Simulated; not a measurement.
# CeSi2Ta2P, a composed functional: a self-consistent calculation at fixed positions

Program: an electronic-structure code (development build), plane waves with its own PAW datasets. The cell is a known structure type with other elements put in, at an estimated volume. It was generated, and needn't be a real material.

## Input

Lengths are in Å, energies in eV and positions fractional. Keys for the starting density, mixing and convergence are left out.

```yaml
crystal:
  lattice:
    - [4.307926, 0.0, 0.0]
    - [0.0, 4.307926, 0.0]
    - [0.0, 0.0, 5.674142]
  atoms:
    - { symbol: Ce, position: [0.0, 0.0, 0.0] }
    - { symbol: Si, position: [0.5, 0.5, 0.224] }
    - { symbol: Si, position: [0.5, 0.5, 0.776] }
    - { symbol: Ta, position: [0.0, 0.5, 0.5] }
    - { symbol: Ta, position: [0.5, 0.0, 0.5] }
    - { symbol: P, position: [0.0, 0.0, 0.5] }
kpoints:
  mp_grid: { grid: [4, 4, 3], shift: [0.5, 0.5, 0.5] }
magnetization:
  spin_polarized: false
scf:
  occupations: { method: fermi_dirac }
  lower_state_search: "off"
hamiltonian:
  pseudopotentials: { kind: paw }
  xc: { exchange: b88, correlation: lda }
basis:
  ecutwfc: 420
```

## Result

- Free energy: -28852.5911 eV per cell, -4808.7652 eV per atom (its zero depends on the PAW datasets)
- Energy extrapolated to zero smearing: -28852.4683 eV per cell
- Valence electrons: 51
- k-points at the start of the run: 6
- Spin: not polarised

Electrons near each atom are the smooth valence density's integral over a sphere (radii in Å: Ce 1.40, Si 1.40, Ta 1.40, P 1.39). The spheres may overlap, only waves up to 11 Å⁻¹ are summed, and the values aren't ionic charges.

| Atom | Electrons |
|---|---|
| Ce 1 | 9.40 |
| Si 2 | 3.57 |
| Si 3 | 3.57 |
| Ta 4 | 11.95 |
| Ta 5 | 11.95 |
| P 6 | 6.48 |

Long-wave Fourier components of the smooth valence density, as its integral over the cell times exp(-iG·r), in electrons:

| h k l | d, Å | Re | Im |
|---|---|---|---|
| 0 0 1 | 5.674 | -15.2 | 0.00 |
| 0 1 0 | 4.308 | 6.00 | 0.00 |
| 1 0 0 | 4.308 | 6.00 | 0.00 |
| 0 1 1 | 3.431 | 2.73 | 0.00 |
| 0 1 -1 | 3.431 | 2.73 | 0.00 |
| 1 0 1 | 3.431 | 2.73 | 0.00 |
| 1 0 -1 | 3.431 | 2.73 | 0.00 |
| 1 1 0 | 3.046 | -4.55 | 0.00 |
| 1 -1 0 | 3.046 | -4.55 | 0.00 |
| 0 0 2 | 2.837 | 16.5 | 0.00 |
| 1 1 1 | 2.684 | 14.0 | 0.00 |
| 1 1 -1 | 2.684 | 14.0 | 0.00 |
| 1 -1 1 | 2.684 | 14.0 | 0.00 |
| 1 -1 -1 | 2.684 | 14.0 | 0.00 |

This state isn't known to be the ground state.
